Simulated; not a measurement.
# V2Pb2O6, PBE +U: a self-consistent calculation at fixed positions

Program: an electronic-structure code (development build), plane waves with its own PAW datasets. The cell matches entry 4000425 of the Crystallography Open Database, at 1.022 times its volume per atom.

## Input

Lengths are in Å, energies in eV and positions fractional. Keys for the starting density, mixing and convergence are left out.

```yaml
crystal:
  lattice:
    - [7.65672459, 0.0, 0.0]
    - [0.0, 3.82836229, 0.0]
    - [0.0, 0.0, 4.7050961]
  atoms:
    - { symbol: V, position: [0.0, 0.0, 0.0], spin: 2.0 }
    - { symbol: V, position: [0.5, 0.0, 0.0], spin: -2.0 }
    - { symbol: Pb, position: [0.25, 0.5, 0.5708] }
    - { symbol: Pb, position: [0.75, 0.5, 0.5708] }
    - { symbol: O, position: [0.25, 0.0, 0.8806] }
    - { symbol: O, position: [0.75, 0.0, 0.8806] }
    - { symbol: O, position: [0.0, 0.5, 0.8806] }
    - { symbol: O, position: [0.5, 0.5, 0.8806] }
    - { symbol: O, position: [0.0, 0.0, 0.358] }
    - { symbol: O, position: [0.5, 0.0, 0.358] }
kpoints:
  mp_grid: { grid: [3, 5, 4], shift: [0.5, 0.0, 0.5] }
magnetization:
  spin_polarized: true
scf:
  occupations: { method: fermi_dirac }
hamiltonian:
  pseudopotentials: { kind: paw }
  xc: pbe
  hubbard:
    projectors: all-electron-ortho-atomic
    sites: [{ species: V, l: d, u: 4.27, j: 0.67 }]
basis:
  ecutwfc: 420
```

## Result

- Free energy: -33040.3236 eV per cell, -3304.0324 eV per atom (its zero depends on the PAW datasets)
- Energy extrapolated to zero smearing: -33040.3236 eV per cell
- Valence electrons: 90
- k-points at the start of the run: 12
- Spin: collinear
- Total spin moment of the cell: about 0.0 μB

Electrons near each atom are the smooth valence density's integral over a sphere (radii in Å: V 1.40, Pb 1.40, O 0.95). The spheres may overlap, only waves up to 11 Å⁻¹ are summed, and the values aren't ionic charges. The spin moments are the program's own, from other spheres that don't overlap.

| Atom | Electrons | Spin moment, μB |
|---|---|---|
| V 1 | 13.23 | 0.71 |
| V 2 | 13.23 | -0.71 |
| Pb 3 | 11.91 | 0.00 |
| Pb 4 | 11.91 | 0.00 |
| O 5 | 5.71 | 0.00 |
| O 6 | 5.71 | 0.00 |
| O 7 | 5.71 | 0.00 |
| O 8 | 5.71 | 0.00 |
| O 9 | 5.68 | -0.07 |
| O 10 | 5.68 | 0.07 |

Long-wave Fourier components of the smooth valence density, as its integral over the cell times exp(-iG·r), in electrons:

| h k l | d, Å | Re | Im |
|---|---|---|---|
| 0 0 1 | 4.705 | 11.1 | 15.2 |
| 2 0 0 | 3.828 | 10.5 | 0.00 |
| 0 1 0 | 3.828 | 10.5 | 0.00 |
| 2 0 1 | 2.970 | 24.0 | -13.3 |
| 2 0 -1 | 2.970 | 24.0 | 13.3 |
| 0 1 1 | 2.970 | 24.0 | -13.3 |
| 0 1 -1 | 2.970 | 24.0 | 13.3 |
| 2 1 0 | 2.707 | 20.0 | 0.00 |
| 2 -1 0 | 2.707 | 20.0 | 0.00 |
| 0 0 2 | 2.353 | 20.1 | 13.4 |
| 2 1 1 | 2.346 | -12.0 | -11.2 |
| 2 1 -1 | 2.346 | -12.0 | 11.2 |
| 2 -1 1 | 2.346 | -12.0 | -11.2 |
| 2 -1 -1 | 2.346 | -12.0 | 11.2 |

This state isn't known to be the ground state.
